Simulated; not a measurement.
# AlHGeCa, HSE06: a self-consistent calculation at fixed positions

Program: an electronic-structure code (development build), plane waves with its own PAW datasets. The cell is a crystal's, with a point defect. It was generated, and needn't be a real material.

## Input

Lengths are in Å, energies in eV and positions fractional. Keys for the starting density, mixing and convergence are left out.

```yaml
crystal:
  lattice:
    - [2.06426, 3.388945, 0.091918]
    - [-2.109686, 3.415171, 0.149408]
    - [-0.066473, 0.161101, 4.644945]
  atoms:
    - { symbol: Al, position: [0.662697, 0.682723, 0.55916] }
    - { symbol: H, position: [0.6374, 0.697544, 0.942993] }
    - { symbol: Ge, position: [0.371827, 0.309875, 0.421246] }
    - { symbol: Ca, position: [0.930985, 0.07716, 0.017957] }
kpoints:
  mp_grid: { grid: [3, 3, 2], shift: [0, 0, 0] }
magnetization:
  spin_polarized: false
scf:
  occupations: { method: fermi_dirac, width: 0.0134 }
hamiltonian:
  pseudopotentials: { kind: paw }
  xc: hse06
basis:
  ecutwfc: 420
```

## Result

The hybrid ran on the mesh above. Its free energy and density were then corrected to a 5×5×4 mesh, by adding the change that a PBE run showed between the two meshes.

- Free energy: -6668.6715 eV per cell, -1667.1679 eV per atom (its zero depends on the PAW datasets)
- Valence electrons: 28
- k-points at the start of the run: 10
- Spin: not polarised

Electrons near each atom are the smooth valence density's integral over a sphere (radii in Å: Al 1.40, H 0.66, Ge 1.40, Ca 1.40). The spheres may overlap, only waves up to 11 Å⁻¹ are summed, and the values aren't ionic charges.

| Atom | Electrons |
|---|---|
| Al 1 | 2.37 |
| H 2 | 0.68 |
| Ge 3 | 13.30 |
| Ca 4 | 8.49 |

Long-wave Fourier components of the smooth valence density, as its integral over the cell times exp(-iG·r), in electrons:

| h k l | d, Å | Re | Im |
|---|---|---|---|
| 0 0 1 | 4.635 | -3.60 | -5.62 |
| 0 1 0 | 3.574 | 1.02 | -11.4 |
| 1 0 0 | 3.537 | -2.67 | -3.66 |
| 1 1 0 | 3.396 | 0.94 | 7.89 |
| 0 1 1 | 2.916 | 2.91 | 6.55 |
| 1 1 1 | 2.835 | 13.0 | -7.04 |
| 1 0 1 | 2.830 | 7.02 | 10.7 |
| 1 0 -1 | 2.794 | 13.4 | 6.00 |
| 0 1 -1 | 2.751 | 12.1 | 4.55 |
| 1 1 -1 | 2.652 | 3.88 | -8.79 |
| 0 0 2 | 2.317 | 9.22 | 6.23 |
| 1 -1 0 | 2.086 | 9.60 | 0.35 |
| 0 1 2 | 2.000 | 6.44 | -8.11 |
| 1 2 0 | 1.999 | 10.6 | -1.52 |

This state isn't known to be the ground state.
